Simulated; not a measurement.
# Si4Re4La2, r2SCAN: a self-consistent calculation at fixed positions

Program: an electronic-structure code (development build), plane waves with its own PAW datasets. The cell is strained, with displaced atoms. It was generated, and needn't be a real material.

## Input

Lengths are in Å, energies in eV and positions fractional. Keys for the starting density, mixing and convergence are left out.

```yaml
crystal:
  lattice:
    - [0.000884, 4.08082, 0.000249]
    - [4.17129, 0.000904, -0.001971]
    - [2.090982, 2.04023, -10.346277]
  atoms:
    - { symbol: Si, position: [0.600056, 0.36947, 0.287712] }
    - { symbol: Si, position: [0.399105, 0.655522, 0.706612] }
    - { symbol: Re, position: [0.947588, 0.709426, 0.57205] }
    - { symbol: Re, position: [0.051517, 0.293809, 0.425536] }
    - { symbol: Re, position: [0.461202, 0.212243, 0.572155] }
    - { symbol: Re, position: [0.544849, 0.785768, 0.42702] }
    - { symbol: La, position: [0.153497, 0.89485, 0.169911] }
    - { symbol: La, position: [0.823321, 0.081745, 0.829666] }
    - { symbol: Si, position: [0.72472, 0.449609, 0.065156] }
    - { symbol: Si, position: [0.278992, 0.52127, 0.936178] }
kpoints:
  mp_grid: { grid: [5, 5, 2], shift: [0.5, 0.0, 0.5] }
magnetization:
  spin_polarized: false
scf:
  occupations: { method: fermi_dirac }
  lower_state_search: "off"
hamiltonian:
  pseudopotentials: { kind: paw }
  xc: r2scan
basis:
  ecutwfc: 500
```

## Result

- Free energy: -58614.0607 eV per cell, -5861.4061 eV per atom (its zero depends on the PAW datasets)
- Energy extrapolated to zero smearing: -58614.0030 eV per cell
- Valence electrons: 98
- k-points at the start of the run: 25
- Spin: not polarised

Electrons near each atom are the smooth valence density's integral over a sphere (radii in Å: Si 1.40, Re 1.40, La 1.40). The spheres may overlap, only waves up to 11 Å⁻¹ are summed, and the values aren't ionic charges.

| Atom | Electrons |
|---|---|
| Si 1 | 4.00 |
| Si 2 | 4.01 |
| Re 3 | 14.15 |
| Re 4 | 14.12 |
| Re 5 | 14.14 |
| Re 6 | 14.14 |
| La 7 | 8.31 |
| La 8 | 8.29 |
| Si 9 | 3.62 |
| Si 10 | 3.58 |

Long-wave Fourier components of the smooth valence density, as its integral over the cell times exp(-iG·r), in electrons:

| h k l | d, Å | Re | Im |
|---|---|---|---|
| 0 0 1 | 10.345 | -36.6 | -0.31 |
| 0 0 2 | 5.173 | 20.3 | 0.07 |
| 0 1 1 | 4.090 | 5.10 | 0.68 |
| 0 1 0 | 4.088 | 3.04 | 0.68 |
| 1 0 0 | 4.004 | 1.80 | 0.89 |
| 1 0 1 | 4.004 | -2.29 | -0.98 |
| 0 1 2 | 3.571 | 0.16 | -0.43 |
| 0 1 -1 | 3.568 | 0.05 | -0.90 |
| 1 0 -1 | 3.512 | 8.06 | 0.52 |
| 1 0 2 | 3.512 | -6.19 | -0.27 |
| 0 0 3 | 3.449 | -14.0 | -0.04 |
| 0 1 3 | 2.939 | -7.28 | -0.58 |
| 0 1 -2 | 2.936 | -7.91 | -0.24 |
| 1 1 1 | 2.918 | 3.14 | 0.04 |

This state isn't known to be the ground state.
